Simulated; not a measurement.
# KF, PBE: a self-consistent calculation at fixed positions

Program: an electronic-structure code (development build), plane waves with its own PAW datasets. The cell is a known structure type with other elements put in, then strained and with its atoms displaced. It was generated, and needn't be a real material.

## Input

Lengths are in Å, energies in eV and positions fractional. Keys for the starting density, mixing and convergence are left out.

```yaml
crystal:
  lattice:
    - [0.005085, 2.918174, 2.93999]
    - [2.770039, 0.097269, 2.847806]
    - [2.833976, 2.889927, 0.033332]
  atoms:
    - { symbol: K, position: [0.006166, 0.013625, 0.987809] }
    - { symbol: F, position: [0.512399, 0.496145, 0.497852] }
kpoints:
  mp_grid: { grid: [5, 6, 6], shift: [0.5, 0.0, 0.5] }
magnetization:
  spin_polarized: false
scf:
  occupations: { method: gaussian, width: 0.0416 }
  lower_state_search: "off"
hamiltonian:
  pseudopotentials: { kind: paw }
  xc: pbe
basis:
  ecutwfc: 420
```

## Result

- Free energy: -2348.7309 eV per cell, -1174.3654 eV per atom (its zero depends on the PAW datasets)
- Energy extrapolated to zero smearing: -2348.7309 eV per cell
- Valence electrons: 16
- k-points at the start of the run: 90
- Spin: not polarised

Electrons near each atom are the smooth valence density's integral over a sphere (radii in Å: K 1.40, F 0.96). The spheres may overlap, only waves up to 11 Å⁻¹ are summed, and the values aren't ionic charges.

| Atom | Electrons |
|---|---|
| K 1 | 7.82 |
| F 2 | 6.66 |

Long-wave Fourier components of the smooth valence density, as its integral over the cell times exp(-iG·r), in electrons:

| h k l | d, Å | Re | Im |
|---|---|---|---|
| 1 1 1 | 3.334 | -0.38 | -0.03 |
| 1 0 0 | 3.325 | -0.36 | 0.24 |
| 0 0 1 | 3.285 | -0.41 | 0.34 |
| 0 1 0 | 3.186 | -0.44 | -0.60 |
| 1 1 0 | 2.875 | 10.3 | -0.90 |
| 1 0 1 | 2.853 | 10.3 | -0.17 |
| 0 1 1 | 2.798 | 10.1 | 0.16 |
| 2 1 1 | 2.071 | 7.21 | -0.76 |
| 1 0 -1 | 2.027 | 7.00 | -0.71 |
| 1 1 2 | 2.023 | 7.01 | -0.02 |
| 1 2 1 | 1.984 | 6.78 | -0.45 |
| 0 1 -1 | 1.982 | 6.76 | -0.42 |
| 1 -1 0 | 1.973 | 6.73 | -0.26 |
| 2 1 0 | 1.756 | -1.12 | 0.08 |

This state isn't known to be the ground state.
